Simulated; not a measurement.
# Co2Sr6N6, PBE: a self-consistent calculation at fixed positions

Program: an electronic-structure code (development build), plane waves with its own PAW datasets. The cell is a known structure type with other elements put in, then strained and with its atoms displaced. It was generated, and needn't be a real material.

## Input

Lengths are in Å, energies in eV and positions fractional. Keys for the starting density, mixing and convergence are left out.

```yaml
crystal:
  lattice:
    - [6.891205, 0.016742, 0.02497]
    - [0.012622, 5.298981, 0.001687]
    - [1.354175, 0.005428, 6.901663]
  atoms:
    - { symbol: Co, position: [0.805136, 0.282923, 0.295959] }
    - { symbol: Co, position: [0.209756, 0.773813, 0.70667] }
    - { symbol: Sr, position: [0.352344, 0.24134, 0.876101] }
    - { symbol: Sr, position: [0.599069, 0.727281, 0.121436] }
    - { symbol: Sr, position: [0.902253, 0.256531, 0.796869] }
    - { symbol: Sr, position: [0.101637, 0.753507, 0.17049] }
    - { symbol: Sr, position: [0.338988, 0.239778, 0.375842] }
    - { symbol: Sr, position: [0.688943, 0.770865, 0.622937] }
    - { symbol: "N", position: [0.642687, 0.220594, 0.117558] }
    - { symbol: "N", position: [0.383205, 0.770294, 0.879501] }
    - { symbol: "N", position: [0.287659, 0.716898, 0.416308] }
    - { symbol: "N", position: [0.675933, 0.205437, 0.545426] }
    - { symbol: "N", position: [0.929695, 0.714779, 0.779701] }
    - { symbol: "N", position: [0.082779, 0.277282, 0.18741] }
kpoints:
  mp_grid: { grid: [3, 4, 3], shift: [0.5, 0.0, 0.5] }
magnetization:
  spin_polarized: false
scf:
  occupations: { method: fermi_dirac }
  lower_state_search: "off"
hamiltonian:
  pseudopotentials: { kind: paw }
  xc: pbe
basis:
  ecutwfc: 420
```

## Result

- Free energy: -33825.2758 eV per cell, -2416.0911 eV per atom (its zero depends on the PAW datasets)
- Energy extrapolated to zero smearing: -33825.0645 eV per cell
- Valence electrons: 124
- k-points at the start of the run: 19
- Spin: not polarised

Electrons near each atom are the smooth valence density's integral over a sphere (radii in Å: Co 1.39, Sr 1.40, N 1.02). The spheres may overlap, only waves up to 11 Å⁻¹ are summed, and the values aren't ionic charges.

| Atom | Electrons |
|---|---|
| Co 1 | 17.26 |
| Co 2 | 17.05 |
| Sr 3 | 8.17 |
| Sr 4 | 8.17 |
| Sr 5 | 8.17 |
| Sr 6 | 8.23 |
| Sr 7 | 8.22 |
| Sr 8 | 8.36 |
| N 9 | 4.74 |
| N 10 | 4.81 |
| N 11 | 4.65 |
| N 12 | 4.73 |
| N 13 | 4.75 |
| N 14 | 4.71 |

Long-wave Fourier components of the smooth valence density, as its integral over the cell times exp(-iG·r), in electrons:

| h k l | d, Å | Re | Im |
|---|---|---|---|
| 0 0 1 | 6.897 | -1.35 | 0.04 |
| 1 0 0 | 6.757 | 2.23 | -1.97 |
| 1 0 1 | 5.383 | 14.9 | -1.62 |
| 0 1 0 | 5.299 | -0.26 | 0.24 |
| 1 0 -1 | 4.413 | -14.8 | -3.36 |
| 0 1 1 | 4.203 | -26.9 | 7.02 |
| 0 1 -1 | 4.201 | 25.1 | -5.28 |
| 1 1 0 | 4.179 | 21.0 | -4.54 |
| 1 -1 0 | 4.160 | -27.5 | -2.28 |
| 1 1 1 | 3.784 | -11.2 | -4.71 |
| 1 -1 1 | 3.768 | 11.4 | 2.83 |
| 0 0 2 | 3.448 | -30.1 | -1.23 |
| 1 1 -1 | 3.396 | -1.16 | -1.62 |
| 1 -1 -1 | 3.387 | 1.37 | -0.39 |

This state isn't known to be the ground state.
